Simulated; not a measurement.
# Cu2O4Cr2, PBE +U: a self-consistent calculation at fixed positions

Program: an electronic-structure code (development build), plane waves with its own PAW datasets. The cell is a known structure type with other elements put in, at an estimated volume. It was generated, and needn't be a real material.

## Input

Lengths are in Å, energies in eV and positions fractional. Keys for the starting density, mixing and convergence are left out.

```yaml
crystal:
  lattice:
    - [1.43230346, 2.48082044, 0.0]
    - [-1.43230346, 2.48082044, 0.0]
    - [0.0, 0.0, 10.88465108]
  atoms:
    - { symbol: Cu, position: [0.3333, 0.3334, 0.25], spin: 1.0 }
    - { symbol: Cu, position: [0.6666, 0.6667, 0.75], spin: -1.0 }
    - { symbol: O, position: [0.3333, 0.3334, 0.0882] }
    - { symbol: O, position: [0.6666, 0.6667, 0.5882] }
    - { symbol: O, position: [0.3333, 0.3334, 0.4118] }
    - { symbol: O, position: [0.6667, 0.6667, 0.9118] }
    - { symbol: Cr, position: [0.0, 0.0, 0.0], spin: 3.0 }
    - { symbol: Cr, position: [0.0, 0.0, 0.5], spin: -3.0 }
kpoints:
  mp_grid: { grid: [7, 7, 2], shift: [0.0, 0.0, 0.0] }
magnetization:
  spin_polarized: true
scf:
  occupations: { method: fermi_dirac }
  lower_state_search: "off"
hamiltonian:
  pseudopotentials: { kind: paw }
  xc: pbe
  hubbard:
    projectors: all-electron-ortho-atomic
    sites: [{ species: Cu, l: d, u: 5.76, j: 0.54 }]
basis:
  ecutwfc: 420
```

## Result

- Free energy: -22274.3531 eV per cell, -2784.2941 eV per atom (its zero depends on the PAW datasets)
- Energy extrapolated to zero smearing: -22274.3524 eV per cell
- Valence electrons: 90
- k-points at the start of the run: 50
- Spin: collinear
- Total spin moment of the cell: about 0.0 μB

Electrons near each atom are the smooth valence density's integral over a sphere (radii in Å: Cu 1.40, O 0.95, Cr 1.40). The spheres may overlap, only waves up to 11 Å⁻¹ are summed, and the values aren't ionic charges. The spin moments are the program's own, from other spheres that don't overlap.

| Atom | Electrons | Spin moment, μB |
|---|---|---|
| Cu 1 | 19.42 | 0.00 |
| Cu 2 | 19.42 | 0.00 |
| O 3 | 5.89 | 0.02 |
| O 4 | 5.89 | -0.02 |
| O 5 | 5.89 | -0.02 |
| O 6 | 5.89 | 0.02 |
| Cr 7 | 14.94 | 2.28 |
| Cr 8 | 14.94 | -2.28 |

Long-wave Fourier components of the smooth valence density, as its integral over the cell times exp(-iG·r), in electrons:

| h k l | d, Å | Re | Im |
|---|---|---|---|
| 0 0 2 | 5.442 | -0.69 | 0.00 |
| 0 0 4 | 2.721 | 35.4 | 0.00 |
| 0 1 0 | 2.481 | -4.64 | 0.01 |
| 1 0 0 | 2.481 | -4.64 | -0.01 |
| 1 1 0 | 2.481 | -4.64 | 0.00 |
| 0 1 1 | 2.419 | -29.4 | 0.01 |
| 0 1 -1 | 2.419 | 29.4 | -0.01 |
| 1 0 1 | 2.419 | -29.4 | -0.01 |
| 1 0 -1 | 2.419 | 29.4 | 0.01 |
| 1 1 1 | 2.419 | 29.4 | 0.00 |
| 1 1 -1 | 2.419 | -29.4 | 0.00 |
| 0 1 2 | 2.257 | 24.3 | 0.00 |
| 0 1 -2 | 2.257 | 24.3 | 0.00 |
| 1 0 2 | 2.257 | 24.3 | 0.01 |

This state isn't known to be the ground state.
